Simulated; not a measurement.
# PtMnSb, PBE with spin-orbit coupling: a self-consistent calculation at fixed positions

Program: an electronic-structure code (development build), plane waves with its own PAW datasets. The cell matches entry 1538917 of the Crystallography Open Database, at 1.013 times its volume per atom.

## Input

Lengths are in Å, energies in eV and positions fractional. Keys for the starting density, mixing and convergence are left out.

```yaml
crystal:
  lattice:
    - [0.0, 3.11060895, 3.11060895]
    - [3.11060895, 0.0, 3.11060895]
    - [3.11060895, 3.11060895, 0.0]
  atoms:
    - { symbol: Pt, position: [0.25, 0.25, 0.25] }
    - { symbol: Mn, position: [0.0, 0.0, 0.0], spin: 4.5, spin_axis: [-0.72923, -0.67721, -0.09806] }
    - { symbol: Sb, position: [0.5, 0.5, 0.5] }
kpoints:
  mp_grid: { grid: [5, 5, 5], shift: [0.0, 0.0, 0.0] }
magnetization:
  noncollinear: true
  spin_orbit: true
scf:
  occupations: { method: fermi_dirac }
hamiltonian:
  pseudopotentials: { kind: paw_fr }
  xc: pbe
basis:
  ecutwfc: 420
```

## Result

- Free energy: -22944.5038 eV per cell, -7648.1679 eV per atom (its zero depends on the PAW datasets)
- Energy extrapolated to zero smearing: -22944.4853 eV per cell
- Valence electrons: 48
- k-points at the start of the run: 125
- Spin: spinor wavefunctions
- Total spin moment of the cell: about (-3.0, -2.7, -0.4) μB

Electrons near each atom are the smooth valence density's integral over a sphere (radii in Å: Pt 1.40, Mn 1.40, Sb 1.40). The spheres may overlap, only waves up to 11 Å⁻¹ are summed, and the values aren't ionic charges. The spin moments are the program's own, under a smooth weight round each atom that overlaps its neighbours', so an atom can show some of a neighbour's spin and they needn't add up to the total.

| Atom | Electrons | Spin moment (x, y, z), μB |
|---|---|---|
| Pt 1 | 17.18 | -0.10, -0.09, -0.01 |
| Mn 2 | 14.15 | -2.63, -2.44, -0.35 |
| Sb 3 | 13.21 | 0.03, 0.03, 0.00 |

Long-wave Fourier components of the smooth valence density, as its integral over the cell times exp(-iG·r), in electrons:

| h k l | d, Å | Re | Im |
|---|---|---|---|
| 0 1 0 | 3.592 | 1.29 | -12.6 |
| 1 0 0 | 3.592 | 1.29 | -12.6 |
| 1 1 1 | 3.592 | 1.29 | 12.6 |
| 0 0 1 | 3.592 | 1.29 | -12.6 |
| 0 1 1 | 3.111 | 8.46 | 0.00 |
| 1 0 1 | 3.111 | 8.46 | 0.00 |
| 1 1 0 | 3.111 | 8.46 | 0.00 |
| 0 1 -1 | 2.200 | 22.1 | 0.00 |
| 1 0 -1 | 2.200 | 22.1 | 0.00 |
| 1 1 2 | 2.200 | 22.1 | 0.00 |
| 1 2 1 | 2.200 | 22.1 | 0.00 |
| 1 -1 0 | 2.200 | 22.1 | 0.00 |
| 2 1 1 | 2.200 | 22.1 | 0.00 |
| 0 1 2 | 1.876 | 1.65 | 5.53 |

This state isn't known to be the ground state.
